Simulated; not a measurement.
# Sm2S2Cl, r2SCAN: a self-consistent calculation at fixed positions

Program: an electronic-structure code (development build), plane waves with its own PAW datasets. The cell is a crystal's, with a point defect. It was generated, and needn't be a real material.

## Input

Lengths are in Å, energies in eV and positions fractional. Keys for the starting density, mixing and convergence are left out.

```yaml
crystal:
  lattice:
    - [4.294972, -0.010849, -0.034262]
    - [-2.156881, 3.806262, 0.037329]
    - [-0.075692, -2.478099, 10.409984]
  atoms:
    - { symbol: Sm, position: [0.388004, 0.77379, 0.154899] }
    - { symbol: Sm, position: [0.678077, 0.293893, 0.850175] }
    - { symbol: S, position: [0.285685, 0.608524, 0.908688] }
    - { symbol: S, position: [0.720388, 0.428534, 0.099863] }
    - { symbol: Cl, position: [0.909417, 0.755784, 0.644365] }
kpoints:
  mp_grid: { grid: [5, 5, 2], shift: [0.0, 0.5, 0.5] }
magnetization:
  spin_polarized: false
scf:
  occupations: { method: fermi_dirac }
  lower_state_search: standard
hamiltonian:
  pseudopotentials: { kind: paw }
  xc: r2scan
basis:
  ecutwfc: 500
```

## Result

- Free energy: -19410.3698 eV per cell, -3882.0740 eV per atom (its zero depends on the PAW datasets)
- Energy extrapolated to zero smearing: -19410.2138 eV per cell
- Valence electrons: 51
- k-points at the start of the run: 25
- Spin: not polarised

Electrons near each atom are the smooth valence density's integral over a sphere (radii in Å: Sm 1.40, S 1.32, Cl 1.28). The spheres may overlap, only waves up to 11 Å⁻¹ are summed, and the values aren't ionic charges.

| Atom | Electrons |
|---|---|
| Sm 1 | 13.94 |
| Sm 2 | 13.90 |
| S 3 | 5.76 |
| S 4 | 5.67 |
| Cl 5 | 6.16 |

Long-wave Fourier components of the smooth valence density, as its integral over the cell times exp(-iG·r), in electrons:

| h k l | d, Å | Re | Im |
|---|---|---|---|
| 0 0 1 | 10.422 | 22.4 | 4.87 |
| 0 0 2 | 5.211 | -6.13 | -5.74 |
| 0 1 -1 | 3.768 | -16.9 | 0.78 |
| 1 -1 0 | 3.729 | -15.5 | -4.09 |
| 0 1 0 | 3.702 | -7.36 | 5.62 |
| 1 0 0 | 3.701 | -9.96 | 5.03 |
| 1 0 -1 | 3.636 | 0.20 | -5.70 |
| 1 -1 1 | 3.628 | -2.41 | 3.87 |
| 0 0 3 | 3.474 | -16.9 | 2.83 |
| 1 -1 -1 | 3.404 | -21.5 | 0.01 |
| 0 1 -2 | 3.404 | -20.4 | 2.23 |
| 1 0 1 | 3.356 | -20.0 | 5.51 |
| 0 1 1 | 3.263 | 4.90 | -4.68 |
| 1 0 -2 | 3.216 | 8.51 | -0.73 |

This state isn't known to be the ground state.
